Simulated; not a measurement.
# Ag3Ca3As3, PBE: a self-consistent calculation at fixed positions

Program: an electronic-structure code (development build), plane waves with its own PAW datasets. The cell matches entry 7209305 of the Crystallography Open Database, at 1.042 times its volume per atom.

## Input

Lengths are in Å, energies in eV and positions fractional. Keys for the starting density, mixing and convergence are left out.

```yaml
crystal:
  lattice:
    - [7.304186, 0.0, 0.0]
    - [-3.652093, 6.325614, 0.0]
    - [0.0, 0.0, 4.329383]
  atoms:
    - { symbol: Ag, position: [0.2492, 0.0, 0.0] }
    - { symbol: Ag, position: [0.7508, 0.7508, 0.0] }
    - { symbol: Ag, position: [0.0, 0.2492, 0.0] }
    - { symbol: Ca, position: [0.5854, 0.0, 0.5] }
    - { symbol: Ca, position: [0.4146, 0.4146, 0.5] }
    - { symbol: Ca, position: [0.0, 0.5854, 0.5] }
    - { symbol: As, position: [0.3333, 0.6667, 0.0] }
    - { symbol: As, position: [0.6667, 0.3333, 0.0] }
    - { symbol: As, position: [0.0, 0.0, 0.5] }
kpoints:
  mp_grid: { grid: [3, 3, 4], shift: [0.0, 0.0, 0.5] }
magnetization:
  spin_polarized: false
scf:
  occupations: { method: fermi_dirac, width: 0.0172 }
  lower_state_search: "off"
hamiltonian:
  pseudopotentials: { kind: paw }
  xc: pbe
basis:
  ecutwfc: 420
```

## Result

- Free energy: -42797.8204 eV per cell, -4755.3134 eV per atom (its zero depends on the PAW datasets)
- Energy extrapolated to zero smearing: -42797.8204 eV per cell
- Valence electrons: 132
- k-points at the start of the run: 8
- Spin: not polarised

Electrons near each atom are the smooth valence density's integral over a sphere (radii in Å: Ag 1.40, Ca 1.40, As 1.40). The spheres may overlap, only waves up to 11 Å⁻¹ are summed, and the values aren't ionic charges.

| Atom | Electrons |
|---|---|
| Ag 1 | 18.03 |
| Ag 2 | 18.03 |
| Ag 3 | 18.03 |
| Ca 4 | 8.45 |
| Ca 5 | 8.45 |
| Ca 6 | 8.45 |
| As 7 | 14.09 |
| As 8 | 14.09 |
| As 9 | 14.05 |

Long-wave Fourier components of the smooth valence density, as its integral over the cell times exp(-iG·r), in electrons:

| h k l | d, Å | Re | Im |
|---|---|---|---|
| 1 0 0 | 6.326 | 11.3 | 0.00 |
| 0 1 0 | 6.326 | 11.3 | 0.00 |
| 1 -1 0 | 6.326 | 11.2 | 0.00 |
| 0 0 1 | 4.329 | 37.0 | 0.00 |
| 1 1 0 | 3.652 | 11.9 | -16.1 |
| 1 -2 0 | 3.652 | 11.9 | -16.1 |
| 2 -1 0 | 3.652 | 11.9 | 16.1 |
| 0 1 1 | 3.573 | -3.58 | 0.00 |
| 0 1 -1 | 3.573 | -3.58 | 0.00 |
| 1 0 1 | 3.573 | -3.58 | 0.00 |
| 1 0 -1 | 3.573 | -3.58 | 0.00 |
| 1 -1 1 | 3.573 | -3.59 | 0.00 |
| 1 -1 -1 | 3.573 | -3.59 | 0.00 |
| 2 0 0 | 3.163 | -1.81 | 0.00 |

This state isn't known to be the ground state.
